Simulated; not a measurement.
# IrCs2O6, a composed functional: a self-consistent calculation at fixed positions

Program: an electronic-structure code (development build), plane waves with its own PAW datasets. The cell is a known structure type with other elements put in, at an estimated volume. It was generated, and needn't be a real material.

## Input

Lengths are in Å, energies in eV and positions fractional. Keys for the starting density, mixing and convergence are left out.

```yaml
crystal:
  lattice:
    - [5.99519056, 0.0, 0.0]
    - [-2.99759528, 5.19199022, 0.0]
    - [0.0, 0.0, 4.81029042]
  atoms:
    - { symbol: Ir, position: [0.0, 0.0, 0.5] }
    - { symbol: Cs, position: [0.6667, 0.3333, 0.19957] }
    - { symbol: Cs, position: [0.3333, 0.6667, 0.80043] }
    - { symbol: O, position: [0.1497, 0.2995, 0.2862] }
    - { symbol: O, position: [0.7005, 0.8502, 0.2862] }
    - { symbol: O, position: [0.1498, 0.8503, 0.2862] }
    - { symbol: O, position: [0.2995, 0.1497, 0.7138] }
    - { symbol: O, position: [0.8502, 0.7005, 0.7138] }
    - { symbol: O, position: [0.8503, 0.1498, 0.7138] }
kpoints:
  mp_grid: { grid: [4, 4, 4], shift: [0.0, 0.0, 0.0] }
magnetization:
  spin_polarized: false
scf:
  occupations: { method: fermi_dirac }
  lower_state_search: "off"
hamiltonian:
  pseudopotentials: { kind: paw }
  xc: { exchange: rpw86, correlation: pbe }
basis:
  ecutwfc: 420
```

## Result

- Free energy: -26894.0267 eV per cell, -2988.2252 eV per atom (its zero depends on the PAW datasets)
- Energy extrapolated to zero smearing: -26893.8986 eV per cell
- Valence electrons: 71
- k-points at the start of the run: 24
- Spin: not polarised

Electrons near each atom are the smooth valence density's integral over a sphere (radii in Å: Ir 1.40, Cs 1.40, O 0.95). The spheres may overlap, only waves up to 11 Å⁻¹ are summed, and the values aren't ionic charges.

| Atom | Electrons |
|---|---|
| Ir 1 | 17.34 |
| Cs 2 | 6.69 |
| Cs 3 | 6.69 |
| O 4 | 5.57 |
| O 5 | 5.57 |
| O 6 | 5.57 |
| O 7 | 5.57 |
| O 8 | 5.57 |
| O 9 | 5.57 |

Long-wave Fourier components of the smooth valence density, as its integral over the cell times exp(-iG·r), in electrons:

| h k l | d, Å | Re | Im |
|---|---|---|---|
| 0 1 0 | 5.192 | 17.0 | 0.00 |
| 1 0 0 | 5.192 | 17.0 | 0.00 |
| 1 -1 0 | 5.192 | 17.0 | 0.00 |
| 0 0 1 | 4.810 | -16.8 | 0.00 |
| 0 1 1 | 3.529 | -14.2 | 0.00 |
| 0 1 -1 | 3.529 | -13.7 | 0.00 |
| 1 0 1 | 3.529 | -13.7 | 0.00 |
| 1 0 -1 | 3.529 | -14.2 | 0.00 |
| 1 -1 1 | 3.529 | -14.2 | 0.00 |
| 1 -1 -1 | 3.529 | -13.7 | 0.00 |
| 1 1 0 | 2.998 | 7.49 | -0.01 |
| 1 -2 0 | 2.998 | 7.49 | -0.01 |
| 2 -1 0 | 2.998 | 7.49 | 0.01 |
| 0 2 0 | 2.596 | -5.24 | 0.00 |

This state isn't known to be the ground state.
